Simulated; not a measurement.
# InAgDy, a composed functional: a self-consistent calculation at fixed positions

Program: an electronic-structure code (development build), plane waves with its own PAW datasets. The system is an isolated atom, molecule or cluster in a periodic box.

## Input

Lengths are in Å, energies in eV and positions fractional. Keys for the starting density, mixing and convergence are left out.

```yaml
crystal:
  lattice:
    - [8.168924, 0.0, 0.0]
    - [0.0, 10.023315, 0.0]
    - [0.0, 0.0, 9.777427]
  atoms:
    - { symbol: In, position: [0.491756438, 0.35955865, 0.626123145] }
    - { symbol: Ag, position: [0.441180461, 0.64044135, 0.631398971] }
    - { symbol: Dy, position: [0.558819539, 0.560605872, 0.368601029], spin: 5 }
kpoints:
  mp_grid: { grid: [1, 1, 1], shift: [0.0, 0.0, 0.0] }
magnetization:
  spin_polarized: true
scf:
  occupations: { method: gaussian, width: 0.0255 }
hamiltonian:
  pseudopotentials: { kind: paw }
  xc: { exchange: { rpw86: 0.35, rpbe: 0.65 }, correlation: pbesol }
basis:
  ecutwfc: 420
```

## Result

- Free energy: -23895.7112 eV per cell, -7965.2371 eV per atom (its zero depends on the PAW datasets)
- Energy extrapolated to zero smearing: -23895.7112 eV per cell
- Valence electrons: 52
- k-points at the start of the run: 1
- Spin: collinear
- Total spin moment of the cell: about 4.0 μB

Electrons near each atom are the smooth valence density's integral over a sphere (radii in Å: In 1.40, Ag 1.40, Dy 1.40). The spheres may overlap, only waves up to 11 Å⁻¹ are summed, and the values aren't ionic charges. The spin moments are the program's own, from other spheres that don't overlap.

| Atom | Electrons | Spin moment, μB |
|---|---|---|
| In 1 | 11.31 | -0.05 |
| Ag 2 | 17.99 | -0.01 |
| Dy 3 | 17.77 | 4.17 |

Long-wave Fourier components of the smooth valence density, as its integral over the cell times exp(-iG·r), in electrons:

| h k l | d, Å | Re | Im |
|---|---|---|---|
| 0 1 0 | 10.023 | -36.8 | 11.6 |
| 0 0 1 | 9.777 | -33.7 | 8.38 |
| 1 0 0 | 8.169 | -45.7 | -0.50 |
| 0 1 1 | 6.999 | 25.1 | -8.77 |
| 0 1 -1 | 6.999 | 22.8 | -6.06 |
| 1 1 0 | 6.332 | 34.5 | -11.2 |
| 1 -1 0 | 6.332 | 30.4 | 8.27 |
| 1 0 1 | 6.269 | 39.4 | -7.54 |
| 1 0 -1 | 6.269 | 20.2 | 8.19 |
| 1 1 1 | 5.315 | -31.0 | 13.3 |
| 1 1 -1 | 5.315 | -14.2 | 1.02 |
| 1 -1 1 | 5.315 | -25.7 | -8.44 |
| 1 -1 -1 | 5.315 | -13.9 | -2.07 |
| 0 2 0 | 5.012 | 6.68 | -17.1 |

This state isn't known to be the ground state.
